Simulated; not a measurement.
# Mo2Co6, PBE: a self-consistent calculation at fixed positions

Program: an electronic-structure code (development build), plane waves with its own PAW datasets. The cell is strained, with displaced atoms. It was generated, and needn't be a real material.

## Input

Lengths are in Å, energies in eV and positions fractional. Keys for the starting density, mixing and convergence are left out.

```yaml
crystal:
  lattice:
    - [4.874874, 0.027198, 0.018642]
    - [-2.413883, 4.396343, -0.015781]
    - [0.014961, -0.005986, 4.060558]
  atoms:
    - { symbol: Mo, position: [0.31922, 0.660406, 0.240478] }
    - { symbol: Mo, position: [0.673426, 0.345774, 0.74389] }
    - { symbol: Co, position: [0.836817, 0.656785, 0.259485] }
    - { symbol: Co, position: [0.157288, 0.834981, 0.746072] }
    - { symbol: Co, position: [0.324909, 0.166174, 0.257551] }
    - { symbol: Co, position: [0.16552, 0.337162, 0.765127] }
    - { symbol: Co, position: [0.844483, 0.157676, 0.241643] }
    - { symbol: Co, position: [0.677258, 0.83114, 0.757553] }
kpoints:
  mp_grid: { grid: [4, 4, 5], shift: [0.5, 0.0, 0.5] }
magnetization:
  spin_polarized: false
scf:
  occupations: { method: fermi_dirac, width: 0.0499 }
  lower_state_search: "off"
hamiltonian:
  pseudopotentials: { kind: paw }
  xc: pbe
basis:
  ecutwfc: 420
```

## Result

- Free energy: -40668.8012 eV per cell, -5083.6001 eV per atom (its zero depends on the PAW datasets)
- Energy extrapolated to zero smearing: -40668.7590 eV per cell
- Valence electrons: 130
- k-points at the start of the run: 40
- Spin: not polarised

Electrons near each atom are the smooth valence density's integral over a sphere (radii in Å: Mo 1.40, Co 1.39). The spheres may overlap, only waves up to 11 Å⁻¹ are summed, and the values aren't ionic charges.

| Atom | Electrons |
|---|---|
| Mo 1 | 13.24 |
| Mo 2 | 13.23 |
| Co 3 | 17.56 |
| Co 4 | 17.48 |
| Co 5 | 17.42 |
| Co 6 | 17.52 |
| Co 7 | 17.43 |
| Co 8 | 17.42 |

Long-wave Fourier components of the smooth valence density, as its integral over the cell times exp(-iG·r), in electrons:

| h k l | d, Å | Re | Im |
|---|---|---|---|
| 0 1 0 | 4.410 | 2.80 | 0.41 |
| 1 0 0 | 4.286 | 8.96 | -0.32 |
| 1 -1 0 | 4.247 | 6.83 | -0.69 |
| 0 0 1 | 4.061 | 1.12 | -0.01 |
| 0 1 -1 | 2.991 | 9.19 | -0.29 |
| 0 1 1 | 2.983 | -9.38 | -1.30 |
| 1 0 1 | 2.955 | 6.68 | -0.93 |
| 1 -1 1 | 2.947 | -7.27 | 5.05 |
| 1 0 -1 | 2.940 | -5.97 | -0.02 |
| 1 -1 -1 | 2.923 | 7.36 | 3.45 |
| 1 1 0 | 2.530 | -10.3 | 0.14 |
| 1 -2 0 | 2.505 | -10.0 | 2.43 |
| 2 -1 0 | 2.437 | -9.98 | 1.28 |
| 0 2 0 | 2.205 | -32.4 | -0.78 |

This state isn't known to be the ground state.
